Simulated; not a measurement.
# F5KYCs2, PBE: a self-consistent calculation at fixed positions

Program: an electronic-structure code (development build), plane waves with its own PAW datasets. The cell is a crystal's, with a point defect. It was generated, and needn't be a real material.

## Input

Lengths are in Å, energies in eV and positions fractional. Keys for the starting density, mixing and convergence are left out.

```yaml
crystal:
  lattice:
    - [-0.019435, 4.667049, 4.749758]
    - [4.687105, -0.087097, 4.81742]
    - [4.534976, 4.582582, 0.065032]
  atoms:
    - { symbol: F, position: [0.772403, 0.223146, 0.233502] }
    - { symbol: F, position: [0.222963, 0.772992, 0.222625] }
    - { symbol: F, position: [0.221933, 0.786577, 0.770087] }
    - { symbol: F, position: [0.775088, 0.222428, 0.776587] }
    - { symbol: F, position: [0.772484, 0.778664, 0.220883] }
    - { symbol: K, position: [0.493386, 0.499478, 0.506074] }
    - { symbol: "Y", position: [0.004008, 0.998646, 0.997458] }
    - { symbol: Cs, position: [0.245525, 0.251553, 0.249934] }
    - { symbol: Cs, position: [0.74324, 0.747347, 0.747883] }
kpoints:
  mp_grid: { grid: [4, 3, 4], shift: [0.5, 0.5, 0.0] }
magnetization:
  spin_polarized: false
scf:
  occupations: { method: fermi_dirac }
  lower_state_search: "off"
hamiltonian:
  pseudopotentials: { kind: paw }
  xc: pbe
basis:
  ecutwfc: 420
```

## Result

- Free energy: -20782.6169 eV per cell, -2309.1797 eV per atom (its zero depends on the PAW datasets)
- Energy extrapolated to zero smearing: -20782.5846 eV per cell
- Valence electrons: 73
- k-points at the start of the run: 24
- Spin: not polarised

Electrons near each atom are the smooth valence density's integral over a sphere (radii in Å: F 0.96, K 1.40, Y 1.40, Cs 1.40). The spheres may overlap, only waves up to 11 Å⁻¹ are summed, and the values aren't ionic charges.

| Atom | Electrons |
|---|---|
| F 1 | 6.72 |
| F 2 | 6.73 |
| F 3 | 6.74 |
| F 4 | 6.72 |
| F 5 | 6.71 |
| K 6 | 7.89 |
| Y 7 | 9.30 |
| Cs 8 | 6.69 |
| Cs 9 | 6.69 |

Long-wave Fourier components of the smooth valence density, as its integral over the cell times exp(-iG·r), in electrons:

| h k l | d, Å | Re | Im |
|---|---|---|---|
| 0 1 0 | 5.522 | 6.81 | 6.40 |
| 1 0 0 | 5.417 | 6.13 | 6.03 |
| 1 1 1 | 5.384 | 6.61 | 6.40 |
| 0 0 1 | 5.285 | 5.85 | -6.01 |
| 1 1 0 | 4.750 | 23.0 | 1.89 |
| 1 0 1 | 4.666 | 10.7 | -0.25 |
| 0 1 1 | 4.617 | 10.7 | 0.59 |
| 1 2 1 | 3.358 | 13.9 | 3.33 |
| 1 -1 0 | 3.344 | 2.57 | 0.04 |
| 2 1 1 | 3.329 | 13.6 | 1.91 |
| 0 1 -1 | 3.328 | 13.7 | 1.87 |
| 1 0 -1 | 3.265 | 13.1 | 1.96 |
| 1 1 2 | 3.223 | 1.82 | 0.65 |
| 1 2 0 | 2.885 | 2.00 | -5.00 |

This state isn't known to be the ground state.
